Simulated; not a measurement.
# Sr2Ir4, a composed functional: a self-consistent calculation at fixed positions

Program: an electronic-structure code (development build), plane waves with its own PAW datasets. The cell is strained, with displaced atoms. It was generated, and needn't be a real material.

## Input

Lengths are in Å, energies in eV and positions fractional. Keys for the starting density, mixing and convergence are left out.

```yaml
crystal:
  lattice:
    - [-0.004374, 3.960815, 3.975771]
    - [4.065271, -0.036601, 4.007998]
    - [4.098333, 4.026104, -0.069663]
  atoms:
    - { symbol: Sr, position: [0.996012, 0.007747, 0.991841] }
    - { symbol: Sr, position: [0.278066, 0.231693, 0.24261] }
    - { symbol: Ir, position: [0.651973, 0.587534, 0.626098] }
    - { symbol: Ir, position: [0.141626, 0.626235, 0.637981] }
    - { symbol: Ir, position: [0.633757, 0.617, 0.111722] }
    - { symbol: Ir, position: [0.617611, 0.152303, 0.620045] }
kpoints:
  mp_grid: { grid: [4, 4, 4], shift: [0.5, 0.0, 0.0] }
magnetization:
  spin_polarized: false
scf:
  occupations: { method: fermi_dirac }
  lower_state_search: "off"
hamiltonian:
  pseudopotentials: { kind: paw }
  xc: { exchange: r2scan, correlation: pbesol }
basis:
  ecutwfc: 500
```

## Result

- Free energy: -54972.1481 eV per cell, -9162.0247 eV per atom (its zero depends on the PAW datasets)
- Energy extrapolated to zero smearing: -54972.0543 eV per cell
- Valence electrons: 88
- k-points at the start of the run: 32
- Spin: not polarised

Electrons near each atom are the smooth valence density's integral over a sphere (radii in Å: Sr 1.40, Ir 1.40). The spheres may overlap, only waves up to 11 Å⁻¹ are summed, and the values aren't ionic charges.

| Atom | Electrons |
|---|---|
| Sr 1 | 8.09 |
| Sr 2 | 8.09 |
| Ir 3 | 15.85 |
| Ir 4 | 15.81 |
| Ir 5 | 15.79 |
| Ir 6 | 15.85 |

Long-wave Fourier components of the smooth valence density, as its integral over the cell times exp(-iG·r), in electrons:

| h k l | d, Å | Re | Im |
|---|---|---|---|
| 0 0 1 | 4.731 | -10.6 | 14.0 |
| 0 1 0 | 4.680 | -15.6 | 7.55 |
| 1 0 0 | 4.629 | -12.6 | 13.0 |
| 1 1 1 | 4.622 | -14.4 | -9.23 |
| 0 1 1 | 4.084 | 1.90 | -0.82 |
| 1 1 0 | 4.026 | 3.76 | 0.07 |
| 1 0 1 | 4.011 | 0.76 | 1.30 |
| 1 0 -1 | 2.880 | 8.40 | -0.90 |
| 0 1 -1 | 2.878 | 8.40 | 5.16 |
| 1 1 2 | 2.871 | 8.28 | -4.78 |
| 1 2 1 | 2.854 | 8.88 | -0.58 |
| 1 -1 0 | 2.852 | 7.71 | -6.80 |
| 2 1 1 | 2.806 | 8.64 | 2.96 |
| 0 1 2 | 2.472 | 11.7 | 16.8 |

This state isn't known to be the ground state.
